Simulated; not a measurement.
# Sb2Ag2La2, a composed functional: a self-consistent calculation at fixed positions

Program: an electronic-structure code (development build), plane waves with its own PAW datasets. The cell is a known structure type with other elements put in, then strained and with its atoms displaced. It was generated, and needn't be a real material.

## Input

Lengths are in Å, energies in eV and positions fractional. Keys for the starting density, mixing and convergence are left out.

```yaml
crystal:
  lattice:
    - [2.603, 4.072126, -0.076191]
    - [-2.49366, 4.008998, -0.077277]
    - [0.001881, -0.153488, 8.59674]
  atoms:
    - { symbol: Sb, position: [0.376313, 0.366091, 0.456133] }
    - { symbol: Sb, position: [0.686941, 0.658872, 0.98501] }
    - { symbol: Ag, position: [0.314425, 0.273148, 0.991249] }
    - { symbol: Ag, position: [0.601521, 0.704586, 0.493356] }
    - { symbol: La, position: [0.01189, 0.961881, 0.232824] }
    - { symbol: La, position: [0.141585, 0.936732, 0.733407] }
kpoints:
  mp_grid: { grid: [4, 4, 2], shift: [0.5, 0.0, 0.5] }
magnetization:
  spin_polarized: false
scf:
  occupations: { method: fermi_dirac }
  lower_state_search: "off"
hamiltonian:
  pseudopotentials: { kind: paw }
  xc: { exchange: { rpw86: 0.22, pbe: 0.78 }, correlation: lda }
basis:
  ecutwfc: 420
```

## Result

- Free energy: -41072.4323 eV per cell, -6845.4054 eV per atom (its zero depends on the PAW datasets)
- Energy extrapolated to zero smearing: -41072.3356 eV per cell
- Valence electrons: 90
- k-points at the start of the run: 16
- Spin: not polarised

Electrons near each atom are the smooth valence density's integral over a sphere (radii in Å: Sb 1.40, Ag 1.40, La 1.40). The spheres may overlap, only waves up to 11 Å⁻¹ are summed, and the values aren't ionic charges.

| Atom | Electrons |
|---|---|
| Sb 1 | 13.42 |
| Sb 2 | 13.26 |
| Ag 3 | 18.17 |
| Ag 4 | 18.35 |
| La 5 | 8.19 |
| La 6 | 8.22 |

Long-wave Fourier components of the smooth valence density, as its integral over the cell times exp(-iG·r), in electrons:

| h k l | d, Å | Re | Im |
|---|---|---|---|
| 0 0 1 | 8.592 | 0.50 | -2.24 |
| 1 0 0 | 4.361 | -20.7 | -8.03 |
| 0 0 2 | 4.296 | 39.0 | 8.36 |
| 0 1 0 | 4.260 | -8.32 | 4.62 |
| 1 1 0 | 4.038 | -13.6 | -6.19 |
| 1 0 -1 | 3.918 | 7.42 | -4.42 |
| 1 0 1 | 3.859 | 11.6 | -4.96 |
| 0 1 -1 | 3.848 | 5.69 | -13.2 |
| 0 1 1 | 3.786 | 0.68 | -10.8 |
| 1 1 -1 | 3.707 | -18.8 | 4.18 |
| 1 1 1 | 3.603 | -6.45 | 1.33 |
| 1 0 -2 | 3.090 | -32.8 | 9.08 |
| 0 1 -2 | 3.056 | -26.0 | 5.03 |
| 1 0 2 | 3.032 | -28.7 | -4.83 |

This state isn't known to be the ground state.
